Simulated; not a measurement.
# AlSi15C16, r2SCAN: a self-consistent calculation at fixed positions

Program: an electronic-structure code (development build), plane waves with its own PAW datasets. The cell is a crystal's, with a point defect. It was generated, and needn't be a real material.

## Input

Lengths are in Å, energies in eV and positions fractional. Keys for the starting density, mixing and convergence are left out.

```yaml
crystal:
  lattice:
    - [-4.39924557, 4.39924557, 4.39924557]
    - [4.39924557, -4.39924557, 4.39924557]
    - [4.39924557, 4.39924557, -4.39924557]
  atoms:
    - { symbol: Al, position: [0.0, 0.0, 0.0] }
    - { symbol: Si, position: [0.0, 0.25, 0.75] }
    - { symbol: Si, position: [0.0, 0.5, 0.5] }
    - { symbol: Si, position: [0.0, 0.75, 0.25] }
    - { symbol: Si, position: [0.25, 0.0, 0.75] }
    - { symbol: Si, position: [0.25, 0.25, 0.5] }
    - { symbol: Si, position: [0.25, 0.5, 0.25] }
    - { symbol: Si, position: [0.25, 0.75, 0.0] }
    - { symbol: Si, position: [0.5, 0.0, 0.5] }
    - { symbol: Si, position: [0.5, 0.25, 0.25] }
    - { symbol: Si, position: [0.5, 0.5, 0.0] }
    - { symbol: Si, position: [0.5, 0.75, 0.75] }
    - { symbol: Si, position: [0.75, 0.0, 0.25] }
    - { symbol: Si, position: [0.75, 0.25, 0.0] }
    - { symbol: Si, position: [0.75, 0.5, 0.75] }
    - { symbol: Si, position: [0.75, 0.75, 0.5] }
    - { symbol: C, position: [0.25, 0.25, 0.25], spin: 0.25 }
    - { symbol: C, position: [0.25, 0.5, 0.0] }
    - { symbol: C, position: [0.25, 0.75, 0.75] }
    - { symbol: C, position: [0.25, 0.0, 0.5] }
    - { symbol: C, position: [0.5, 0.25, 0.0] }
    - { symbol: C, position: [0.5, 0.5, 0.75] }
    - { symbol: C, position: [0.5, 0.75, 0.5] }
    - { symbol: C, position: [0.5, 0.0, 0.25] }
    - { symbol: C, position: [0.75, 0.25, 0.75] }
    - { symbol: C, position: [0.75, 0.5, 0.5] }
    - { symbol: C, position: [0.75, 0.75, 0.25] }
    - { symbol: C, position: [0.75, 0.0, 0.0], spin: 0.25 }
    - { symbol: C, position: [0.0, 0.25, 0.5] }
    - { symbol: C, position: [0.0, 0.5, 0.25] }
    - { symbol: C, position: [0.0, 0.75, 0.0], spin: 0.25 }
    - { symbol: C, position: [0.0, 0.0, 0.75], spin: 0.25 }
kpoints:
  mp_grid: { grid: [3, 3, 3], shift: [0.0, 0.0, 0.0] }
magnetization:
  spin_polarized: true
scf:
  occupations: { method: fermi_dirac, width: 0.0336 }
hamiltonian:
  pseudopotentials: { kind: paw }
  xc: r2scan
basis:
  ecutwfc: 500
```

## Result

- Free energy: -14160.5737 eV per cell, -442.5179 eV per atom (its zero depends on the PAW datasets)
- Energy extrapolated to zero smearing: -14160.5677 eV per cell
- Valence electrons: 127
- k-points at the start of the run: 4
- Spin: collinear, with every site's spin moment under 0.01 μB

Electrons near each atom are the smooth valence density's integral over a sphere (radii in Å: Al 1.40, Si 1.40, C 1.06). The spheres may overlap, only waves up to 11 Å⁻¹ are summed, and the values aren't ionic charges.

| Atom | Electrons |
|---|---|
| Al 1 | 3.46 |
| Si 2 | 4.40 |
| Si 3 | 4.40 |
| Si 4 | 4.40 |
| Si 5 | 4.40 |
| Si 6 | 4.40 |
| Si 7 | 4.40 |
| Si 8 | 4.40 |
| Si 9 | 4.40 |
| Si 10 | 4.40 |
| Si 11 | 4.40 |
| Si 12 | 4.40 |
| Si 13 | 4.40 |
| Si 14 | 4.40 |
| Si 15 | 4.40 |
| Si 16 | 4.40 |
| C 17 | 4.21 |
| C 18 | 4.22 |
| C 19 | 4.22 |
| C 20 | 4.22 |
| C 21 | 4.22 |
| C 22 | 4.22 |
| C 23 | 4.22 |
| C 24 | 4.22 |
| C 25 | 4.22 |
| C 26 | 4.22 |
| C 27 | 4.22 |
| C 28 | 4.21 |
| C 29 | 4.22 |
| C 30 | 4.22 |
| C 31 | 4.21 |
| C 32 | 4.21 |

Long-wave Fourier components of the smooth valence density, as its integral over the cell times exp(-iG·r), in electrons:

| h k l | d, Å | Re | Im |
|---|---|---|---|
| 0 0 1 | 6.221 | -0.78 | 0.00 |
| 0 1 0 | 6.221 | -0.78 | 0.00 |
| 0 1 -1 | 6.221 | -0.78 | 0.00 |
| 1 0 0 | 6.221 | -0.78 | 0.00 |
| 1 0 -1 | 6.221 | -0.78 | 0.00 |
| 1 -1 0 | 6.221 | -0.78 | 0.00 |
| 1 1 -1 | 4.399 | -0.71 | 0.00 |
| 1 -1 1 | 4.399 | -0.71 | 0.00 |
| 1 -1 -1 | 4.399 | -0.71 | 0.00 |
| 0 1 1 | 3.592 | -0.58 | 0.06 |
| 0 1 -2 | 3.592 | -0.58 | 0.06 |
| 0 2 -1 | 3.592 | -0.58 | -0.06 |
| 1 0 1 | 3.592 | -0.58 | 0.06 |
| 1 0 -2 | 3.592 | -0.58 | 0.06 |

This state isn't known to be the ground state.
